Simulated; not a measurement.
# Te, PBE: a self-consistent calculation at fixed positions

Program: an electronic-structure code (development build), plane waves with its own PAW datasets. The cell is a known structure type with other elements put in, at an estimated volume. It was generated, and needn't be a real material.

## Input

Lengths are in Å, energies in eV and positions fractional. Keys for the starting density, mixing and convergence are left out.

```yaml
crystal:
  lattice:
    - [-2.076047, 2.076047, 2.076047]
    - [2.076047, -2.076047, 2.076047]
    - [2.076047, 2.076047, -2.076047]
  atoms:
    - { symbol: Te, position: [0.0, 0.0, 0.0] }
kpoints:
  mp_grid: { grid: [6, 6, 6], shift: [0.0, 0.0, 0.0] }
magnetization:
  spin_polarized: false
scf:
  occupations: { method: fermi_dirac, width: 0.032 }
  lower_state_search: "off"
hamiltonian:
  pseudopotentials: { kind: paw }
  xc: pbe
basis:
  ecutwfc: 420
```

## Result

- Free energy: -6979.3962 eV per cell, -6979.3962 eV per atom (its zero depends on the PAW datasets)
- Energy extrapolated to zero smearing: -6979.3924 eV per cell
- Valence electrons: 16
- k-points at the start of the run: 16
- Spin: not polarised

Electrons near each atom are the smooth valence density's integral over a sphere (radii in Å: Te 1.40). The spheres may overlap, only waves up to 11 Å⁻¹ are summed, and the values aren't ionic charges.

| Atom | Electrons |
|---|---|
| Te 1 | 13.79 |

Long-wave Fourier components of the smooth valence density, as its integral over the cell times exp(-iG·r), in electrons:

| h k l | d, Å | Re | Im |
|---|---|---|---|
| 0 0 1 | 2.936 | 9.12 | 0.00 |
| 0 1 0 | 2.936 | 9.12 | 0.00 |
| 0 1 -1 | 2.936 | 9.12 | 0.00 |
| 1 0 0 | 2.936 | 9.12 | 0.00 |
| 1 0 -1 | 2.936 | 9.12 | 0.00 |
| 1 -1 0 | 2.936 | 9.12 | 0.00 |
| 1 1 -1 | 2.076 | 6.27 | 0.00 |
| 1 -1 1 | 2.076 | 6.27 | 0.00 |
| 1 -1 -1 | 2.076 | 6.27 | 0.00 |
| 0 1 1 | 1.695 | 4.76 | 0.00 |
| 0 1 -2 | 1.695 | 4.76 | 0.00 |
| 0 2 -1 | 1.695 | 4.76 | 0.00 |
| 1 0 1 | 1.695 | 4.76 | 0.00 |
| 1 0 -2 | 1.695 | 4.76 | 0.00 |

This state isn't known to be the ground state.
